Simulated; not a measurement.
# H4S2, a composed functional: a self-consistent calculation at fixed positions

Program: an electronic-structure code (development build), plane waves with its own PAW datasets. The cell is strained, with displaced atoms. It was generated, and needn't be a real material.

## Input

Lengths are in Å, energies in eV and positions fractional. Keys for the starting density, mixing and convergence are left out.

```yaml
crystal:
  lattice:
    - [-2.821713, -0.007064, 2.795865]
    - [2.730295, 0.024741, 2.704447]
    - [0.031805, 5.60812, 0.017677]
  atoms:
    - { symbol: H, position: [0.00296, 0.491363, 0.256189] }
    - { symbol: H, position: [0.494945, 0.99624, 0.751449] }
    - { symbol: H, position: [0.986925, 0.491688, 0.75251] }
    - { symbol: H, position: [0.492901, 0.000763, 0.240181] }
    - { symbol: S, position: [0.004782, 0.995603, 0.998456] }
    - { symbol: S, position: [0.496619, 0.498228, 0.498272] }
kpoints:
  mp_grid: { grid: [3, 3, 2], shift: [0, 0, 0] }
magnetization:
  spin_polarized: false
scf:
  occupations: { method: cold, width: 0.153 }
hamiltonian:
  pseudopotentials: { kind: paw }
  xc: { preset: r2scan0, exx: 0.357 }
basis:
  ecutwfc: 500
```

## Result

The hybrid ran on the mesh above. Its free energy and density were then corrected to a 5×5×3 mesh, by adding the change that an r2SCAN run showed between the two meshes.

- Free energy: -1864.4502 eV per cell, -310.7417 eV per atom (its zero depends on the PAW datasets)
- Valence electrons: 16
- k-points at the start of the run: 10
- Spin: not polarised

Electrons near each atom are the smooth valence density's integral over a sphere (radii in Å: H 0.66, S 1.32). The spheres may overlap, only waves up to 11 Å⁻¹ are summed, and the values aren't ionic charges.

| Atom | Electrons |
|---|---|
| H 1 | 0.33 |
| H 2 | 0.33 |
| H 3 | 0.33 |
| H 4 | 0.33 |
| S 5 | 4.91 |
| S 6 | 4.91 |

Long-wave Fourier components of the smooth valence density, as the integral over the cell of the density times exp(-iG·r), in electrons:

| h k l | d, Å | Re | Im |
|---|---|---|---|
| 0 0 1 | 5.608 | 0.03 | 0.00 |
| 1 0 0 | 3.972 | 0.00 | -0.21 |
| 1 0 -1 | 3.247 | 5.69 | -0.09 |
| 1 0 1 | 3.236 | 5.58 | 0.03 |
| 0 1 1 | 3.189 | 5.59 | 0.16 |
| 0 1 -1 | 3.151 | 5.51 | 0.05 |
| 0 0 2 | 2.804 | 2.73 | 0.10 |
| 1 -1 0 | 2.775 | 2.64 | -0.12 |
| 1 1 0 | 2.749 | 2.60 | -0.08 |
| 1 -1 -1 | 2.498 | -0.05 | -0.11 |
| 1 -1 1 | 2.476 | 0.01 | -0.13 |
| 1 1 1 | 2.475 | 0.03 | -0.07 |
| 1 1 -1 | 2.462 | -0.06 | -0.07 |
| 1 0 -2 | 2.294 | 0.00 | -0.14 |

This state isn't known to be the ground state.
